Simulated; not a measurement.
# GaSn3O12Ba4, r2SCAN +U: a self-consistent calculation at fixed positions

Program: an electronic-structure code (development build), plane waves with its own PAW datasets. The cell is a crystal's, with a point defect. It was generated, and needn't be a real material.

## Input

Lengths are in Å, energies in eV and positions fractional. Keys for the starting density, mixing and convergence are left out.

```yaml
crystal:
  lattice:
    - [4.11308818, 4.11308818, 0.0]
    - [-4.11308818, 4.11308818, 0.0]
    - [0.0, 0.0, 8.22617635]
  atoms:
    - { symbol: Ga, position: [0.0, 0.0, 0.99278636] }
    - { symbol: Sn, position: [0.0, 0.0, 0.50721364] }
    - { symbol: Sn, position: [0.5, 0.5, 0.0] }
    - { symbol: Sn, position: [0.5, 0.5, 0.5] }
    - { symbol: O, position: [0.255413371, 0.744586629, 0.0] }
    - { symbol: O, position: [0.25, 0.75, 0.5] }
    - { symbol: O, position: [0.744586629, 0.255413371, 0.0] }
    - { symbol: O, position: [0.75, 0.25, 0.5] }
    - { symbol: O, position: [0.255413371, 0.255413371, 0.0] }
    - { symbol: O, position: [0.25, 0.25, 0.5] }
    - { symbol: O, position: [0.744586629, 0.744586629, 0.0] }
    - { symbol: O, position: [0.75, 0.75, 0.5] }
    - { symbol: O, position: [0.0, 0.0, 0.255413371] }
    - { symbol: O, position: [0.0, 0.0, 0.744586629] }
    - { symbol: O, position: [0.5, 0.5, 0.25] }
    - { symbol: O, position: [0.5, 0.5, 0.75] }
    - { symbol: Ba, position: [0.5, 0.0, 0.25] }
    - { symbol: Ba, position: [0.5, 0.0, 0.75] }
    - { symbol: Ba, position: [0.0, 0.5, 0.25] }
    - { symbol: Ba, position: [0.0, 0.5, 0.75] }
kpoints:
  mp_grid: { grid: [3, 3, 3], shift: [0.0, 0.0, 0.5] }
magnetization:
  spin_polarized: true
  initial_magnetization: 1.0
scf:
  occupations: { method: gaussian, width: 0.0131 }
hamiltonian:
  pseudopotentials: { kind: paw }
  xc: r2scan
  hubbard:
    projectors: all-electron-ortho-atomic
    sites: [{ species: O, l: p, u_eff: 7.68 }]
basis:
  ecutwfc: 500
```

## Result

- Free energy: -52576.4997 eV per cell, -2628.8250 eV per atom (its zero depends on the PAW datasets)
- Energy extrapolated to zero smearing: -52576.4997 eV per cell
- Valence electrons: 167
- k-points at the start of the run: 14 (the crystal's symmetry wasn't imposed)
- Spin: collinear
- Total spin moment of the cell: about 1.0 μB

Electrons near each atom are the smooth valence density's integral over a sphere (radii in Å: Ga 1.40, Sn 1.40, O 0.95, Ba 1.40). The spheres may overlap, only waves up to 11 Å⁻¹ are summed, and the values aren't ionic charges. The spin moments are the program's own, from other spheres that don't overlap.

| Atom | Electrons | Spin moment, μB |
|---|---|---|
| Ga 1 | 12.02 | 0.00 |
| Sn 2 | 12.74 | 0.00 |
| Sn 3 | 12.78 | 0.00 |
| Sn 4 | 12.60 | 0.00 |
| O 5 | 5.83 | 0.01 |
| O 6 | 5.86 | 0.01 |
| O 7 | 5.83 | 0.01 |
| O 8 | 5.86 | 0.01 |
| O 9 | 5.83 | 0.00 |
| O 10 | 5.87 | 0.00 |
| O 11 | 5.83 | 0.00 |
| O 12 | 5.87 | 0.00 |
| O 13 | 5.54 | 0.83 |
| O 14 | 5.86 | 0.00 |
| O 15 | 5.87 | 0.00 |
| O 16 | 5.86 | 0.00 |
| Ba 17 | 7.35 | 0.01 |
| Ba 18 | 7.34 | 0.00 |
| Ba 19 | 7.35 | 0.01 |
| Ba 20 | 7.34 | 0.00 |

Long-wave Fourier components of the smooth valence density, as its integral over the cell times exp(-iG·r), in electrons:

| h k l | d, Å | Re | Im |
|---|---|---|---|
| 0 0 1 | 8.226 | -0.79 | 1.39 |
| 0 1 0 | 5.817 | -1.27 | 0.00 |
| 1 0 0 | 5.817 | -1.27 | 0.00 |
| 0 1 1 | 4.749 | -1.04 | 1.31 |
| 0 1 -1 | 4.749 | -1.04 | -1.31 |
| 1 0 1 | 4.749 | -1.04 | 1.31 |
| 1 0 -1 | 4.749 | -1.04 | -1.31 |
| 1 1 0 | 4.113 | 39.3 | 0.00 |
| 1 -1 0 | 4.113 | 39.5 | 0.00 |
| 0 0 2 | 4.113 | 40.1 | 0.00 |
| 1 1 1 | 3.679 | 0.21 | 1.21 |
| 1 1 -1 | 3.679 | 0.21 | -1.21 |
| 1 -1 1 | 3.679 | 0.20 | 1.06 |
| 1 -1 -1 | 3.679 | 0.20 | -1.06 |

This state isn't known to be the ground state.
